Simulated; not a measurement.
# NiGa, PBE: a self-consistent calculation at fixed positions

Program: an electronic-structure code (development build), plane waves with its own PAW datasets. The cell is a known structure type with other elements put in, at an estimated volume. It was generated, and needn't be a real material.

## Input

Lengths are in Å, energies in eV and positions fractional. Keys for the starting density, mixing and convergence are left out.

```yaml
crystal:
  lattice:
    - [2.912788, 0.0, 0.0]
    - [0.0, 2.912788, 0.0]
    - [0.0, 0.0, 2.912788]
  atoms:
    - { symbol: Ni, position: [0.0, 0.0, 0.0] }
    - { symbol: Ga, position: [0.5, 0.5, 0.5] }
kpoints:
  mp_grid: { grid: [6, 6, 6], shift: [0.5, 0.5, 0.5] }
magnetization:
  spin_polarized: false
scf:
  occupations: { method: fermi_dirac }
  lower_state_search: "off"
hamiltonian:
  pseudopotentials: { kind: paw }
  xc: pbe
basis:
  ecutwfc: 420
```

## Result

- Free energy: -9623.4754 eV per cell, -4811.7377 eV per atom (its zero depends on the PAW datasets)
- Energy extrapolated to zero smearing: -9623.4637 eV per cell
- Valence electrons: 31
- k-points at the start of the run: 10
- Spin: not polarised

Electrons near each atom are the smooth valence density's integral over a sphere (radii in Å: Ni 1.38, Ga 1.40). The spheres may overlap, only waves up to 11 Å⁻¹ are summed, and the values aren't ionic charges.

| Atom | Electrons |
|---|---|
| Ni 1 | 18.09 |
| Ga 2 | 12.56 |

Long-wave Fourier components of the smooth valence density, as its integral over the cell times exp(-iG·r), in electrons:

| h k l | d, Å | Re | Im |
|---|---|---|---|
| 0 0 1 | 2.913 | 4.53 | 0.00 |
| 0 1 0 | 2.913 | 4.53 | 0.00 |
| 1 0 0 | 2.913 | 4.53 | 0.00 |
| 0 1 1 | 2.060 | 17.8 | 0.00 |
| 0 1 -1 | 2.060 | 17.8 | 0.00 |
| 1 0 1 | 2.060 | 17.8 | 0.00 |
| 1 0 -1 | 2.060 | 17.8 | 0.00 |
| 1 1 0 | 2.060 | 17.8 | 0.00 |
| 1 -1 0 | 2.060 | 17.8 | 0.00 |
| 1 1 1 | 1.682 | 2.93 | 0.00 |
| 1 1 -1 | 1.682 | 2.93 | 0.00 |
| 1 -1 1 | 1.682 | 2.93 | 0.00 |
| 1 -1 -1 | 1.682 | 2.93 | 0.00 |
| 0 0 2 | 1.456 | 12.8 | 0.00 |

This state isn't known to be the ground state.
